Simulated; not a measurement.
# N3H3Na3, Hartree-Fock: a self-consistent calculation at fixed positions

Program: an electronic-structure code (development build), plane waves with its own PAW datasets. The cell is a known structure type with other elements put in, at an estimated volume. It was generated, and needn't be a real material.

## Input

Lengths are in Å, energies in eV and positions fractional. Keys for the starting density, mixing and convergence are left out.

```yaml
crystal:
  lattice:
    - [3.058488, 5.297456, 0.0]
    - [-3.058488, 5.297456, 0.0]
    - [0.0, 0.0, 3.602391]
  atoms:
    - { symbol: "N", position: [0.58525, 0.41475, 0.5] }
    - { symbol: "N", position: [0.41475, 0.0, 0.5] }
    - { symbol: "N", position: [0.0, 0.58525, 0.5] }
    - { symbol: H, position: [0.33333, 0.33334, 0.0] }
    - { symbol: H, position: [0.66667, 0.66666, 0.0] }
    - { symbol: Na, position: [0.238, 0.762, 0.0] }
    - { symbol: Na, position: [0.762, 0.0, 0.0] }
    - { symbol: Na, position: [0.0, 0.238, 0.0] }
    - { symbol: H, position: [0.0, 0.0, 0.5] }
kpoints:
  mp_grid: { grid: [2, 2, 3], shift: [0, 0, 0] }
magnetization:
  spin_polarized: false
scf:
  occupations: { method: cold, width: 0.1972 }
hamiltonian:
  pseudopotentials: { kind: paw }
  xc: hf
basis:
  ecutwfc: 420
```

## Result

The hybrid ran on the mesh above. Its free energy and density were then corrected to a 4×4×5 mesh, by adding the change that a PBE run showed between the two meshes.

- Free energy: -5584.5993 eV per cell, -620.5110 eV per atom (its zero depends on the PAW datasets)
- Valence electrons: 45
- k-points at the start of the run: 4
- Spin: not polarised

Electrons near each atom are the smooth valence density's integral over a sphere (radii in Å: N 1.02, H 0.66, Na 1.40). The spheres may overlap, only waves up to 11 Å⁻¹ are summed, and the values aren't ionic charges.

| Atom | Electrons |
|---|---|
| N 1 | 4.17 |
| N 2 | 4.17 |
| N 3 | 4.17 |
| H 4 | 0.45 |
| H 5 | 0.45 |
| Na 6 | 8.27 |
| Na 7 | 8.27 |
| Na 8 | 8.27 |
| H 9 | 0.48 |

Long-wave Fourier components of the smooth valence density, as its integral over the cell times exp(-iG·r), in electrons:

| h k l | d, Å | Re | Im |
|---|---|---|---|
| 1 1 0 | 5.298 | 5.82 | 0.00 |
| 0 1 0 | 5.298 | 5.82 | 0.00 |
| 1 0 0 | 5.298 | 5.82 | 0.00 |
| 0 0 1 | 3.602 | 11.2 | 0.00 |
| 1 2 0 | 3.058 | -8.25 | 5.99 |
| 2 1 0 | 3.058 | -8.25 | -5.99 |
| 1 -1 0 | 3.058 | -8.25 | 5.99 |
| 0 1 1 | 2.979 | 8.42 | 0.00 |
| 0 1 -1 | 2.979 | 8.42 | 0.00 |
| 1 0 1 | 2.979 | 8.42 | 0.00 |
| 1 0 -1 | 2.979 | 8.42 | 0.00 |
| 1 1 1 | 2.979 | 8.42 | 0.00 |
| 1 1 -1 | 2.979 | 8.42 | 0.00 |
| 2 2 0 | 2.649 | -0.28 | 0.00 |

This state isn't known to be the ground state.
